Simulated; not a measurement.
# Br6Ir2, HSE06: a self-consistent calculation at fixed positions

Program: an electronic-structure code (development build), plane waves with its own PAW datasets. The cell matches entry 1527188 of the Crystallography Open Database, at 1.044 times its volume per atom.

## Input

Lengths are in Å, energies in eV and positions fractional. Keys for the starting density, mixing and convergence are left out.

```yaml
crystal:
  lattice:
    - [6.391593, 0.0, 0.0]
    - [3.195796, -5.569817, 0.0]
    - [2.062242, 0.0, -6.092619]
  atoms:
    - { symbol: Br, position: [0.419, 0.656, 0.228] }
    - { symbol: Br, position: [0.925, 0.656, 0.772] }
    - { symbol: Br, position: [0.581, 0.344, 0.772] }
    - { symbol: Br, position: [0.075, 0.344, 0.228] }
    - { symbol: Ir, position: [0.167, 0.666, 0.0] }
    - { symbol: Ir, position: [0.833, 0.334, 0.0] }
    - { symbol: Br, position: [0.233, 0.0, 0.774] }
    - { symbol: Br, position: [0.767, 0.0, 0.226] }
kpoints:
  mp_grid: { grid: [2, 2, 2], shift: [0, 0, 0] }
magnetization:
  spin_polarized: false
scf:
  occupations: { method: methfessel_paxton, width: 0.09 }
hamiltonian:
  pseudopotentials: { kind: paw }
  xc: hse06
basis:
  ecutwfc: 420
```

## Result

The hybrid ran on the mesh above. Its free energy and density were then corrected to a 4×3×3 mesh, by adding the change that a PBE run showed between the two meshes.

- Free energy: -40587.3984 eV per cell, -5073.4248 eV per atom (its zero depends on the PAW datasets)
- Valence electrons: 76
- k-points at the start of the run: 6
- Spin: not polarised

Electrons near each atom are the smooth valence density's integral over a sphere (radii in Å: Br 1.40, Ir 1.40). The spheres may overlap, only waves up to 11 Å⁻¹ are summed, and the values aren't ionic charges.

| Atom | Electrons |
|---|---|
| Br 1 | 6.15 |
| Br 2 | 6.15 |
| Br 3 | 6.15 |
| Br 4 | 6.15 |
| Ir 5 | 15.92 |
| Ir 6 | 15.92 |
| Br 7 | 6.13 |
| Br 8 | 6.13 |

Long-wave Fourier components of the smooth valence density, as its integral over the cell times exp(-iG·r), in electrons:

| h k l | d, Å | Re | Im |
|---|---|---|---|
| 0 0 1 | 6.093 | 34.2 | 0.00 |
| 0 1 0 | 5.570 | -15.6 | 0.00 |
| 1 0 0 | 5.319 | 15.3 | 0.00 |
| 1 1 0 | 5.319 | 15.3 | 0.00 |
| 1 0 1 | 4.720 | 13.9 | 0.00 |
| 1 1 1 | 4.720 | 13.9 | 0.00 |
| 0 1 1 | 4.111 | -12.5 | 0.00 |
| 0 1 -1 | 4.111 | -12.5 | 0.00 |
| 1 0 -1 | 3.543 | 11.0 | 0.00 |
| 1 1 -1 | 3.543 | 11.0 | 0.00 |
| 1 2 0 | 3.165 | -20.4 | 0.00 |
| 1 -1 0 | 3.165 | -20.4 | 0.00 |
| 2 1 1 | 3.142 | 19.0 | 0.00 |
| 0 0 2 | 3.046 | 3.56 | 0.00 |

This state isn't known to be the ground state.
